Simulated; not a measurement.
# Ba2Ni2F8, RPBE: a self-consistent calculation at fixed positions

Program: an electronic-structure code (development build), plane waves with its own PAW datasets. The cell is a known structure type with other elements put in, at an estimated volume. It was generated, and needn't be a real material.

## Input

Lengths are in Å, energies in eV and positions fractional. Keys for the starting density, mixing and convergence are left out.

```yaml
crystal:
  lattice:
    - [4.191494, 0.0, 0.0]
    - [2.095747, -7.283806, 0.0]
    - [0.0, 0.0, -5.829708]
  atoms:
    - { symbol: Ba, position: [0.14761, 0.70478, 0.03588] }
    - { symbol: Ba, position: [0.85239, 0.29522, 0.53588] }
    - { symbol: Ni, position: [0.58712, 0.82576, 0.49636] }
    - { symbol: Ni, position: [0.41288, 0.17424, 0.99636] }
    - { symbol: F, position: [0.3004, 0.3992, 0.7967] }
    - { symbol: F, position: [0.6996, 0.6008, 0.2967] }
    - { symbol: F, position: [0.3332, 0.3336, 0.2717] }
    - { symbol: F, position: [0.6668, 0.6664, 0.7717] }
    - { symbol: F, position: [0.5284, 0.9432, 0.1755] }
    - { symbol: F, position: [0.4716, 0.0568, 0.6755] }
    - { symbol: F, position: [0.9204, 0.1592, 0.9898] }
    - { symbol: F, position: [0.0796, 0.8408, 0.4898] }
kpoints:
  mp_grid: { grid: [5, 3, 3], shift: [0.0, 0.5, 0.5] }
magnetization:
  spin_polarized: false
scf:
  occupations: { method: fermi_dirac, width: 0.1107 }
  lower_state_search: "off"
hamiltonian:
  pseudopotentials: { kind: paw }
  xc: rpbe
basis:
  ecutwfc: 420
```

## Result

- Free energy: -30101.1418 eV per cell, -2508.4285 eV per atom (its zero depends on the PAW datasets)
- Energy extrapolated to zero smearing: -30100.9981 eV per cell
- Valence electrons: 112
- k-points at the start of the run: 16
- Spin: not polarised

Electrons near each atom are the smooth valence density's integral over a sphere (radii in Å: Ba 1.40, Ni 1.38, F 0.96). The spheres may overlap, only waves up to 11 Å⁻¹ are summed, and the values aren't ionic charges.

| Atom | Electrons |
|---|---|
| Ba 1 | 7.35 |
| Ba 2 | 7.35 |
| Ni 3 | 17.60 |
| Ni 4 | 17.60 |
| F 5 | 6.73 |
| F 6 | 6.73 |
| F 7 | 6.73 |
| F 8 | 6.73 |
| F 9 | 6.71 |
| F 10 | 6.71 |
| F 11 | 6.69 |
| F 12 | 6.69 |

Long-wave Fourier components of the smooth valence density, as its integral over the cell times exp(-iG·r), in electrons:

| h k l | d, Å | Re | Im |
|---|---|---|---|
| 0 1 0 | 7.284 | 13.2 | 0.00 |
| 0 1 1 | 4.551 | 4.13 | -25.9 |
| 0 1 -1 | 4.551 | -4.13 | -25.9 |
| 1 0 0 | 4.028 | -30.6 | 0.00 |
| 1 1 0 | 4.028 | -30.6 | 0.00 |
| 0 2 0 | 3.642 | -23.1 | 0.00 |
| 1 0 1 | 3.314 | 0.93 | -16.3 |
| 1 0 -1 | 3.314 | -0.93 | -16.3 |
| 1 1 1 | 3.314 | -0.93 | 16.3 |
| 1 1 -1 | 3.314 | 0.93 | 16.3 |
| 1 2 0 | 3.173 | 6.51 | 0.00 |
| 1 -1 0 | 3.173 | 6.51 | 0.00 |
| 0 2 1 | 3.089 | 6.25 | -31.1 |
| 0 2 -1 | 3.089 | -6.25 | -31.1 |

This state isn't known to be the ground state.
